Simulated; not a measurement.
# Er2Ru4Si3, a composed functional: a self-consistent calculation at fixed positions

Program: an electronic-structure code (development build), plane waves with its own PAW datasets. The cell is a crystal's, with a point defect. It was generated, and needn't be a real material.

## Input

Lengths are in Å, energies in eV and positions fractional. Keys for the starting density, mixing and convergence are left out.

```yaml
crystal:
  lattice:
    - [-0.019506, 8.114617, -0.013979]
    - [4.058115, -0.009753, -0.027122]
    - [2.05815, 2.032532, -5.097404]
  atoms:
    - { symbol: Er, position: [0.984751, 0.9845, 0.059519] }
    - { symbol: Er, position: [0.498448, 0.956312, 0.018571] }
    - { symbol: Ru, position: [0.406632, 0.262618, 0.522195] }
    - { symbol: Ru, position: [0.890868, 0.26887, 0.492105] }
    - { symbol: Ru, position: [0.167407, 0.749837, 0.508873] }
    - { symbol: Ru, position: [0.660972, 0.761548, 0.455683] }
    - { symbol: Si, position: [0.19533, 0.395616, 0.212403] }
    - { symbol: Si, position: [0.339689, 0.653924, 0.784249] }
    - { symbol: Si, position: [0.829271, 0.606158, 0.714468] }
kpoints:
  mp_grid: { grid: [3, 5, 4], shift: [0.0, 0.5, 0.0] }
magnetization:
  spin_polarized: false
scf:
  occupations: { method: fermi_dirac }
  lower_state_search: standard
hamiltonian:
  pseudopotentials: { kind: paw }
  xc: { exchange: r2scan, correlation: pbesol }
basis:
  ecutwfc: 500
```

## Result

- Free energy: -49734.9986 eV per cell, -5526.1110 eV per atom (its zero depends on the PAW datasets)
- Energy extrapolated to zero smearing: -49734.5510 eV per cell
- Valence electrons: 120
- k-points at the start of the run: 31
- Spin: not polarised

Electrons near each atom are the smooth valence density's integral over a sphere (radii in Å: Er 1.40, Ru 1.40, Si 1.40). The spheres may overlap, only waves up to 11 Å⁻¹ are summed, and the values aren't ionic charges.

| Atom | Electrons |
|---|---|
| Er 1 | 19.99 |
| Er 2 | 19.98 |
| Ru 3 | 15.18 |
| Ru 4 | 15.44 |
| Ru 5 | 15.21 |
| Ru 6 | 15.23 |
| Si 7 | 3.85 |
| Si 8 | 4.01 |
| Si 9 | 3.98 |

Long-wave Fourier components of the smooth valence density, as its integral over the cell times exp(-iG·r), in electrons:

| h k l | d, Å | Re | Im |
|---|---|---|---|
| 1 0 0 | 7.527 | -0.53 | -0.39 |
| 1 0 1 | 5.209 | 2.62 | -5.99 |
| 0 0 1 | 5.080 | -16.4 | -8.10 |
| 0 1 1 | 3.786 | 33.4 | -3.08 |
| 2 0 1 | 3.772 | 28.9 | -5.50 |
| 2 0 0 | 3.763 | 25.3 | 7.17 |
| 0 1 0 | 3.751 | 26.9 | 7.62 |
| 1 0 -1 | 3.629 | -3.96 | 4.38 |
| 1 1 1 | 3.574 | -2.57 | -2.32 |
| 1 -1 0 | 3.573 | -1.25 | 5.61 |
| 1 -1 -1 | 3.218 | -3.61 | 11.0 |
| 1 1 0 | 3.176 | -0.31 | -0.61 |
| 2 -1 0 | 2.876 | -4.13 | 9.26 |
| 2 1 1 | 2.862 | -2.71 | 16.2 |

This state isn't known to be the ground state.
